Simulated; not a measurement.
# Se4Ga4, PBE: a self-consistent calculation at fixed positions

Program: an electronic-structure code (development build), plane waves with its own PAW datasets. The cell is strained, with displaced atoms. It was generated, and needn't be a real material.

## Input

Lengths are in Å, energies in eV and positions fractional. Keys for the starting density, mixing and convergence are left out.

```yaml
crystal:
  lattice:
    - [1.855567, 3.259303, -0.019702]
    - [-1.82742, 3.243052, 0.01786]
    - [-0.159749, -0.004523, 16.075941]
  atoms:
    - { symbol: Se, position: [0.713131, 0.646598, 0.142055] }
    - { symbol: Se, position: [0.711361, 0.580035, 0.846868] }
    - { symbol: Ga, position: [0.339984, 0.28493, 0.425554] }
    - { symbol: Ga, position: [0.301444, 0.279185, 0.576603] }
    - { symbol: Ga, position: [0.049726, 0.914065, 0.081165] }
    - { symbol: Ga, position: [0.9147, 0.04117, 0.919754] }
    - { symbol: Se, position: [0.021435, 0.97696, 0.351191] }
    - { symbol: Se, position: [0.995287, 0.958775, 0.644583] }
kpoints:
  mp_grid: { grid: [6, 6, 2], shift: [0.5, 0.5, 0.0] }
magnetization:
  spin_polarized: false
scf:
  occupations: { method: fermi_dirac }
  lower_state_search: "off"
hamiltonian:
  pseudopotentials: { kind: paw }
  xc: pbe
basis:
  ecutwfc: 420
```

## Result

- Free energy: -37011.3634 eV per cell, -4626.4204 eV per atom (its zero depends on the PAW datasets)
- Energy extrapolated to zero smearing: -37011.3631 eV per cell
- Valence electrons: 116
- k-points at the start of the run: 36
- Spin: not polarised

Electrons near each atom are the smooth valence density's integral over a sphere (radii in Å: Se 1.40, Ga 1.40). The spheres may overlap, only waves up to 11 Å⁻¹ are summed, and the values aren't ionic charges.

| Atom | Electrons |
|---|---|
| Se 1 | 15.26 |
| Se 2 | 15.29 |
| Ga 3 | 12.19 |
| Ga 4 | 12.29 |
| Ga 5 | 12.33 |
| Ga 6 | 12.33 |
| Se 7 | 15.12 |
| Se 8 | 15.16 |

Long-wave Fourier components of the smooth valence density, as its integral over the cell times exp(-iG·r), in electrons:

| h k l | d, Å | Re | Im |
|---|---|---|---|
| 0 0 1 | 16.073 | -0.55 | 0.50 |
| 0 0 2 | 8.037 | 10.5 | -1.00 |
| 0 0 3 | 5.358 | -2.23 | -1.61 |
| 0 0 4 | 4.018 | -58.3 | -3.87 |
| 1 1 0 | 3.251 | 15.6 | -0.61 |
| 1 0 0 | 3.216 | 26.4 | 5.99 |
| 0 0 5 | 3.215 | -1.25 | -0.41 |
| 0 1 0 | 3.192 | 18.7 | 3.12 |
| 1 1 -1 | 3.187 | 9.01 | -21.6 |
| 1 1 1 | 3.186 | 9.77 | -18.0 |
| 1 0 -1 | 3.165 | 10.1 | 30.4 |
| 1 0 1 | 3.143 | 0.15 | 30.5 |
| 0 1 1 | 3.142 | 0.08 | 21.7 |
| 0 1 -1 | 3.121 | -10.2 | 26.9 |

This state isn't known to be the ground state.
